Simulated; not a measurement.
# Ba3Fe2O8, PBE: a self-consistent calculation at fixed positions

Program: an electronic-structure code (development build), plane waves with its own PAW datasets. The cell is a known structure type with other elements put in, then strained and with its atoms displaced. It was generated, and needn't be a real material.

## Input

Lengths are in Å, energies in eV and positions fractional. Keys for the starting density, mixing and convergence are left out.

```yaml
crystal:
  lattice:
    - [5.545261, -0.023085, -0.029932]
    - [-2.792623, 4.831786, -0.005033]
    - [-2.81644, 1.589632, 6.908456]
  atoms:
    - { symbol: Ba, position: [0.977349, 0.973962, 0.013649] }
    - { symbol: Ba, position: [0.196135, 0.7943, 0.620966] }
    - { symbol: Ba, position: [0.789601, 0.214976, 0.377203] }
    - { symbol: Fe, position: [0.436701, 0.611506, 0.238154] }
    - { symbol: Fe, position: [0.598313, 0.407853, 0.773211] }
    - { symbol: O, position: [0.720001, 0.267945, 0.681265] }
    - { symbol: O, position: [0.742546, 0.763754, 0.713471] }
    - { symbol: O, position: [0.25492, 0.287085, 0.697491] }
    - { symbol: O, position: [0.285835, 0.752356, 0.30454] }
    - { symbol: O, position: [0.756637, 0.68839, 0.315249] }
    - { symbol: O, position: [0.232608, 0.250221, 0.291199] }
    - { symbol: O, position: [0.324452, 0.718293, 0.980137] }
    - { symbol: O, position: [0.663743, 0.348595, 0.991405] }
kpoints:
  mp_grid: { grid: [4, 4, 3], shift: [0.0, 0.5, 0.0] }
magnetization:
  spin_polarized: false
scf:
  occupations: { method: fermi_dirac }
  lower_state_search: "off"
hamiltonian:
  pseudopotentials: { kind: paw }
  xc: pbe
basis:
  ecutwfc: 420
```

## Result

- Free energy: -31352.9855 eV per cell, -2411.7681 eV per atom (its zero depends on the PAW datasets)
- Energy extrapolated to zero smearing: -31352.8057 eV per cell
- Valence electrons: 110
- k-points at the start of the run: 24
- Spin: not polarised

Electrons near each atom are the smooth valence density's integral over a sphere (radii in Å: Ba 1.40, Fe 1.40, O 0.95). The spheres may overlap, only waves up to 11 Å⁻¹ are summed, and the values aren't ionic charges.

| Atom | Electrons |
|---|---|
| Ba 1 | 7.43 |
| Ba 2 | 7.44 |
| Ba 3 | 7.44 |
| Fe 4 | 18.81 |
| Fe 5 | 19.63 |
| O 6 | 5.71 |
| O 7 | 5.71 |
| O 8 | 5.76 |
| O 9 | 5.71 |
| O 10 | 5.93 |
| O 11 | 5.68 |
| O 12 | 5.59 |
| O 13 | 5.87 |

Long-wave Fourier components of the smooth valence density, as its integral over the cell times exp(-iG·r), in electrons:

| h k l | d, Å | Re | Im |
|---|---|---|---|
| 0 0 1 | 6.900 | -0.09 | 0.22 |
| 1 -1 -1 | 4.704 | -21.8 | -0.31 |
| 0 1 0 | 4.703 | -20.0 | 2.95 |
| 1 0 0 | 4.652 | -20.8 | 3.30 |
| 1 0 -1 | 4.369 | 11.1 | 0.64 |
| 1 -1 0 | 4.364 | 10.7 | -3.20 |
| 0 1 1 | 4.355 | 14.9 | 0.84 |
| 0 1 -1 | 3.542 | -18.1 | 2.29 |
| 1 -1 -2 | 3.538 | -20.3 | -1.11 |
| 1 0 1 | 3.491 | -18.4 | 0.43 |
| 0 0 2 | 3.450 | -31.9 | 2.87 |
| 1 0 -2 | 3.153 | 24.6 | 1.58 |
| 1 -1 1 | 3.134 | 24.6 | -2.44 |
| 0 1 2 | 3.128 | 21.5 | -3.16 |

This state isn't known to be the ground state.
